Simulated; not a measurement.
# Ba3Zr2SSe6, PBE: a self-consistent calculation at fixed positions

Program: an electronic-structure code (development build), plane waves with its own PAW datasets. The cell is a crystal's, with a point defect. It was generated, and needn't be a real material.

## Input

Lengths are in Å, energies in eV and positions fractional. Keys for the starting density, mixing and convergence are left out.

```yaml
crystal:
  lattice:
    - [-0.067914, 5.291192, -0.057463]
    - [5.00754, -0.067914, -0.054136]
    - [2.607918, 2.75823, -13.431924]
  atoms:
    - { symbol: Ba, position: [0.027543, 0.988009, 0.001681] }
    - { symbol: Ba, position: [0.187986, 0.191213, 0.636459] }
    - { symbol: Ba, position: [0.804821, 0.810656, 0.352793] }
    - { symbol: Zr, position: [0.436536, 0.411472, 0.211781] }
    - { symbol: Zr, position: [0.649434, 0.620373, 0.799697] }
    - { symbol: S, position: [0.924378, 0.455203, 0.196858] }
    - { symbol: Se, position: [0.426072, 0.914502, 0.198479] }
    - { symbol: Se, position: [0.108863, 0.575044, 0.802171] }
    - { symbol: Se, position: [0.542458, 0.105862, 0.82291] }
    - { symbol: Se, position: [0.299553, 0.344914, 0.398219] }
    - { symbol: Se, position: [0.690159, 0.686839, 0.606081] }
    - { symbol: Se, position: [0.452256, 0.493755, 0.010545] }
kpoints:
  mp_grid: { grid: [4, 4, 2], shift: [0.5, 0.0, 0.0] }
magnetization:
  spin_polarized: false
scf:
  occupations: { method: fermi_dirac }
  lower_state_search: "off"
hamiltonian:
  pseudopotentials: { kind: paw }
  xc: pbe
basis:
  ecutwfc: 420
```

## Result

- Free energy: -59952.7987 eV per cell, -4996.0666 eV per atom (its zero depends on the PAW datasets)
- Energy extrapolated to zero smearing: -59952.7928 eV per cell
- Valence electrons: 156
- k-points at the start of the run: 16
- Spin: not polarised

Electrons near each atom are the smooth valence density's integral over a sphere (radii in Å: Ba 1.40, Zr 1.40, S 1.32, Se 1.40). The spheres may overlap, only waves up to 11 Å⁻¹ are summed, and the values aren't ionic charges.

| Atom | Electrons |
|---|---|
| Ba 1 | 7.31 |
| Ba 2 | 7.33 |
| Ba 3 | 7.33 |
| Zr 4 | 10.12 |
| Zr 5 | 10.09 |
| S 6 | 5.37 |
| Se 7 | 15.28 |
| Se 8 | 15.20 |
| Se 9 | 15.20 |
| Se 10 | 15.11 |
| Se 11 | 15.04 |
| Se 12 | 15.07 |

Long-wave Fourier components of the smooth valence density, as its integral over the cell times exp(-iG·r), in electrons:

| h k l | d, Å | Re | Im |
|---|---|---|---|
| 0 0 1 | 13.371 | 13.5 | 7.13 |
| 0 0 2 | 6.686 | -26.7 | 7.27 |
| 1 0 1 | 5.210 | -27.1 | 3.79 |
| 1 0 0 | 5.167 | -36.3 | -10.8 |
| 0 1 1 | 4.939 | -9.17 | -5.53 |
| 0 1 0 | 4.901 | -23.8 | 6.18 |
| 1 0 2 | 4.594 | 14.6 | 2.40 |
| 1 0 -1 | 4.505 | 4.89 | -14.5 |
| 0 0 3 | 4.457 | -11.5 | -1.03 |
| 0 1 2 | 4.405 | 9.33 | -10.1 |
| 0 1 -1 | 4.325 | 7.92 | 5.89 |
| 1 0 3 | 3.803 | -3.30 | -7.69 |
| 1 0 -2 | 3.720 | -3.17 | -4.42 |
| 0 1 3 | 3.695 | -18.5 | 10.1 |

This state isn't known to be the ground state.
